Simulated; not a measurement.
# Yb2I4H8, r2SCAN: a self-consistent calculation at fixed positions

Program: an electronic-structure code (development build), plane waves with its own PAW datasets. The cell is a known structure type with other elements put in, at an estimated volume. It was generated, and needn't be a real material.

## Input

Lengths are in Å, energies in eV and positions fractional. Keys for the starting density, mixing and convergence are left out.

```yaml
crystal:
  lattice:
    - [0.0, 6.710674, 0.0]
    - [6.710674, 0.0, 0.0]
    - [3.355337, 3.355337, -6.724196]
  atoms:
    - { symbol: Yb, position: [0.0, 0.0, 0.0] }
    - { symbol: Yb, position: [0.75, 0.25, 0.5] }
    - { symbol: I, position: [0.2481, 0.2481, 0.5038] }
    - { symbol: I, position: [0.9981, 0.4981, 0.0038] }
    - { symbol: I, position: [0.5019, 0.0019, 0.9962] }
    - { symbol: I, position: [0.7519, 0.7519, 0.4962] }
    - { symbol: H, position: [0.3079, 0.46489, 0.3842] }
    - { symbol: H, position: [0.21489, 0.5579, 0.8842] }
    - { symbol: H, position: [0.3079, 0.15091, 0.3842] }
    - { symbol: H, position: [0.90091, 0.5579, 0.8842] }
    - { symbol: H, position: [0.4421, 0.09909, 0.1158] }
    - { symbol: H, position: [0.53511, 0.6921, 0.6158] }
    - { symbol: H, position: [0.4421, 0.78511, 0.1158] }
    - { symbol: H, position: [0.84909, 0.6921, 0.6158] }
kpoints:
  mp_grid: { grid: [3, 3, 3], shift: [0.0, 0.0, 0.5] }
magnetization:
  spin_polarized: false
scf:
  occupations: { method: fermi_dirac }
  lower_state_search: standard
hamiltonian:
  pseudopotentials: { kind: paw }
  xc: r2scan
basis:
  ecutwfc: 500
```

## Result

- Free energy: -57817.8006 eV per cell, -4129.8429 eV per atom (its zero depends on the PAW datasets)
- Energy extrapolated to zero smearing: -57817.6325 eV per cell
- Valence electrons: 124
- k-points at the start of the run: 6
- Spin: not polarised

Electrons near each atom are the smooth valence density's integral over a sphere (radii in Å: Yb 1.40, I 1.40, H 0.66). The spheres may overlap, only waves up to 11 Å⁻¹ are summed, and the values aren't ionic charges.

| Atom | Electrons |
|---|---|
| Yb 1 | 22.05 |
| Yb 2 | 22.05 |
| I 3 | 15.79 |
| I 4 | 15.79 |
| I 5 | 15.79 |
| I 6 | 15.79 |
| H 7 | 0.97 |
| H 8 | 0.97 |
| H 9 | 0.97 |
| H 10 | 0.97 |
| H 11 | 0.97 |
| H 12 | 0.97 |
| H 13 | 0.97 |
| H 14 | 0.97 |

Long-wave Fourier components of the smooth valence density, as its integral over the cell times exp(-iG·r), in electrons:

| h k l | d, Å | Re | Im |
|---|---|---|---|
| 0 1 0 | 6.005 | 20.0 | -20.0 |
| 1 0 0 | 6.005 | 20.0 | 20.0 |
| 0 1 1 | 6.005 | 20.0 | 20.0 |
| 1 0 1 | 6.005 | 20.0 | -20.0 |
| 1 1 0 | 3.877 | -13.2 | 0.00 |
| 1 1 2 | 3.877 | -13.2 | 0.00 |
| 1 -1 1 | 3.877 | -13.2 | 0.00 |
| 1 -1 -1 | 3.877 | -13.2 | 0.00 |
| 0 1 -1 | 3.728 | 19.2 | 19.2 |
| 1 0 -1 | 3.728 | 19.2 | -19.2 |
| 0 1 2 | 3.728 | 19.2 | -19.2 |
| 1 0 2 | 3.728 | 19.2 | 19.2 |
| 0 0 2 | 3.362 | 79.0 | 0.00 |
| 0 2 1 | 3.355 | 80.3 | 0.00 |

This state isn't known to be the ground state.
